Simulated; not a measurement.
# Bi4O4Cl2Br2, PBE: a self-consistent calculation at fixed positions

Program: an electronic-structure code (development build), plane waves with its own PAW datasets. The cell is a stack of two films. It was generated, and needn't be a real material.

## Input

Lengths are in Å, energies in eV and positions fractional. Keys for the starting density, mixing and convergence are left out.

```yaml
crystal:
  lattice:
    - [3.934212, 0.035063, -0.009331]
    - [0.069377, 7.773228, -0.020399]
    - [-0.020116, -0.022226, 8.432816]
  atoms:
    - { symbol: Bi, position: [0.341827, 0.834177, 0.114378] }
    - { symbol: Bi, position: [0.880403, 0.203793, 0.348786] }
    - { symbol: O, position: [0.328459, 0.002803, 0.310568] }
    - { symbol: O, position: [0.870275, 0.036351, 0.095436] }
    - { symbol: Cl, position: [0.339128, 0.373393, 0.104896] }
    - { symbol: Cl, position: [0.884048, 0.651524, 0.337373] }
    - { symbol: O, position: [0.006619, 0.263847, 0.841867] }
    - { symbol: O, position: [0.551148, 0.282059, 0.629618] }
    - { symbol: Br, position: [0.524504, 0.896521, 0.840012] }
    - { symbol: Br, position: [0.075327, 0.613179, 0.610405] }
    - { symbol: Bi, position: [0.578547, 0.3976, 0.875326] }
    - { symbol: Bi, position: [0.055909, 0.093528, 0.602624] }
kpoints:
  mp_grid: { grid: [5, 3, 2], shift: [0.0, 0.0, 0.5] }
magnetization:
  spin_polarized: false
scf:
  occupations: { method: fermi_dirac }
  lower_state_search: "off"
hamiltonian:
  pseudopotentials: { kind: paw }
  xc: pbe
basis:
  ecutwfc: 420
```

## Result

- Free energy: -59572.3208 eV per cell, -4964.3601 eV per atom (its zero depends on the PAW datasets)
- Energy extrapolated to zero smearing: -59572.2297 eV per cell
- Valence electrons: 112
- k-points at the start of the run: 15
- Spin: not polarised

Electrons near each atom are the smooth valence density's integral over a sphere (radii in Å: Bi 1.40, O 0.95, Cl 1.28, Br 1.40). The spheres may overlap, only waves up to 11 Å⁻¹ are summed, and the values aren't ionic charges.

| Atom | Electrons |
|---|---|
| Bi 1 | 12.75 |
| Bi 2 | 12.83 |
| O 3 | 5.57 |
| O 4 | 5.44 |
| Cl 5 | 6.44 |
| Cl 6 | 6.16 |
| O 7 | 5.65 |
| O 8 | 5.52 |
| Br 9 | 6.17 |
| Br 10 | 5.99 |
| Bi 11 | 13.08 |
| Bi 12 | 12.85 |

Long-wave Fourier components of the smooth valence density, as its integral over the cell times exp(-iG·r), in electrons:

| h k l | d, Å | Re | Im |
|---|---|---|---|
| 0 0 1 | 8.433 | 3.12 | -1.90 |
| 0 1 0 | 7.772 | 12.8 | -21.0 |
| 0 1 -1 | 5.730 | -16.0 | 18.5 |
| 0 1 1 | 5.700 | 5.70 | -3.08 |
| 0 0 2 | 4.216 | -5.54 | -2.52 |
| 1 0 0 | 3.934 | 4.36 | -1.76 |
| 0 2 0 | 3.886 | -6.36 | 4.01 |
| 0 1 -2 | 3.714 | -11.0 | 12.6 |
| 0 1 2 | 3.698 | 8.92 | -9.85 |
| 1 0 -1 | 3.571 | -15.5 | 0.74 |
| 1 0 1 | 3.558 | -21.9 | -7.18 |
| 0 2 -1 | 3.536 | 8.12 | 28.1 |
| 1 1 0 | 3.535 | 20.3 | -14.4 |
| 0 2 1 | 3.522 | -1.83 | 30.3 |

This state isn't known to be the ground state.
